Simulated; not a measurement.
# NdS2Rb, r2SCAN: a self-consistent calculation at fixed positions

Program: an electronic-structure code (development build), plane waves with its own PAW datasets. The cell is a known structure type with other elements put in, at an estimated volume. It was generated, and needn't be a real material.

## Input

Lengths are in Å, energies in eV and positions fractional. Keys for the starting density, mixing and convergence are left out.

```yaml
crystal:
  lattice:
    - [2.095593, 3.629671, 0.0]
    - [-2.095593, 3.629671, 0.0]
    - [0.0, -2.419781, 7.513358]
  atoms:
    - { symbol: Nd, position: [0.5, 0.5, 0.5] }
    - { symbol: S, position: [0.2334, 0.2334, 0.7002] }
    - { symbol: S, position: [0.7666, 0.7666, 0.2998] }
    - { symbol: Rb, position: [0.0, 0.0, 0.0] }
kpoints:
  mp_grid: { grid: [5, 5, 3], shift: [0.0, 0.0, 0.0] }
magnetization:
  spin_polarized: false
scf:
  occupations: { method: fermi_dirac, width: 0.0309 }
  lower_state_search: standard
hamiltonian:
  pseudopotentials: { kind: paw }
  xc: r2scan
basis:
  ecutwfc: 500
```

## Result

- Free energy: -12440.1867 eV per cell, -3110.0467 eV per atom (its zero depends on the PAW datasets)
- Energy extrapolated to zero smearing: -12440.1702 eV per cell
- Valence electrons: 35
- k-points at the start of the run: 24
- Spin: not polarised

Electrons near each atom are the smooth valence density's integral over a sphere (radii in Å: Nd 1.40, S 1.32, Rb 1.40). The spheres may overlap, only waves up to 11 Å⁻¹ are summed, and the values aren't ionic charges.

| Atom | Electrons |
|---|---|
| Nd 1 | 11.45 |
| S 2 | 5.38 |
| S 3 | 5.38 |
| Rb 4 | 7.49 |

Long-wave Fourier components of the smooth valence density, as its integral over the cell times exp(-iG·r), in electrons:

| h k l | d, Å | Re | Im |
|---|---|---|---|
| 0 0 1 | 7.513 | -7.67 | 0.00 |
| 0 0 2 | 3.757 | 7.55 | 0.00 |
| 0 1 0 | 3.583 | -2.03 | 0.00 |
| 1 1 -1 | 3.583 | -2.03 | 0.00 |
| 1 0 0 | 3.583 | -2.03 | 0.00 |
| 0 1 -1 | 3.455 | 5.99 | 0.00 |
| 1 1 0 | 3.455 | 6.00 | 0.00 |
| 1 0 -1 | 3.455 | 5.99 | 0.00 |
| 0 1 1 | 3.051 | 16.0 | 0.00 |
| 1 0 1 | 3.051 | 16.0 | 0.00 |
| 1 1 -2 | 3.051 | 16.0 | 0.00 |
| 0 1 -2 | 2.827 | 0.19 | 0.00 |
| 1 0 -2 | 2.827 | 0.19 | 0.00 |
| 1 1 1 | 2.827 | 0.17 | 0.00 |

This state isn't known to be the ground state.
